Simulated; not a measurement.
# CoB6Sm2, r2SCAN: a self-consistent calculation at fixed positions

Program: an electronic-structure code (development build), plane waves with its own PAW datasets. The cell is a crystal's, with a point defect. It was generated, and needn't be a real material.

## Input

Lengths are in Å, energies in eV and positions fractional. Keys for the starting density, mixing and convergence are left out.

```yaml
crystal:
  lattice:
    - [3.483794, -0.004305, 0.019848]
    - [1.754323, -9.659221, 0.276377]
    - [-0.019456, 0.090488, -3.43194]
  atoms:
    - { symbol: Co, position: [0.871061, 0.410012, 0.238582] }
    - { symbol: B, position: [0.687679, 0.717634, 0.780577] }
    - { symbol: B, position: [0.354641, 0.295351, 0.223178] }
    - { symbol: Sm, position: [0.911612, 0.138995, 0.761665] }
    - { symbol: Sm, position: [0.06533, 0.838892, 0.234492] }
    - { symbol: B, position: [0.310212, 0.35073, 0.767701] }
    - { symbol: B, position: [0.669844, 0.639021, 0.22422] }
    - { symbol: B, position: [0.523318, 0.936772, 0.73922] }
    - { symbol: B, position: [0.497325, 0.05791, 0.215874] }
kpoints:
  mp_grid: { grid: [5, 2, 5], shift: [0.0, 0.5, 0.0] }
magnetization:
  spin_polarized: false
scf:
  occupations: { method: fermi_dirac }
  lower_state_search: standard
hamiltonian:
  pseudopotentials: { kind: paw }
  xc: r2scan
basis:
  ecutwfc: 500
```

## Result

- Free energy: -22573.4931 eV per cell, -2508.1659 eV per atom (its zero depends on the PAW datasets)
- Energy extrapolated to zero smearing: -22573.2872 eV per cell
- Valence electrons: 67
- k-points at the start of the run: 25
- Spin: not polarised

Electrons near each atom are the smooth valence density's integral over a sphere (radii in Å: Co 1.39, B 1.15, Sm 1.40). The spheres may overlap, only waves up to 11 Å⁻¹ are summed, and the values aren't ionic charges.

| Atom | Electrons |
|---|---|
| Co 1 | 16.79 |
| B 2 | 2.78 |
| B 3 | 3.19 |
| Sm 4 | 14.00 |
| Sm 5 | 13.99 |
| B 6 | 2.80 |
| B 7 | 2.67 |
| B 8 | 2.84 |
| B 9 | 2.83 |

Long-wave Fourier components of the smooth valence density, as its integral over the cell times exp(-iG·r), in electrons:

| h k l | d, Å | Re | Im |
|---|---|---|---|
| 0 1 0 | 9.647 | 3.96 | -7.55 |
| 0 2 0 | 4.823 | -2.76 | 12.8 |
| 1 1 0 | 3.429 | 7.73 | -10.2 |
| 0 0 1 | 3.428 | 4.04 | -13.2 |
| 1 0 0 | 3.427 | 20.2 | 11.3 |
| 0 1 -1 | 3.287 | -6.36 | -12.7 |
| 0 3 0 | 3.216 | -9.47 | -16.4 |
| 0 1 1 | 3.176 | 5.96 | 11.7 |
| 1 2 0 | 3.066 | 1.15 | 12.4 |
| 1 -1 0 | 3.061 | -6.98 | -2.93 |
| 0 2 -1 | 2.868 | -24.1 | 3.94 |
| 0 2 1 | 2.726 | 22.3 | -2.57 |
| 1 3 0 | 2.588 | -2.29 | -10.1 |
| 1 -2 0 | 2.583 | -2.32 | -2.96 |

This state isn't known to be the ground state.
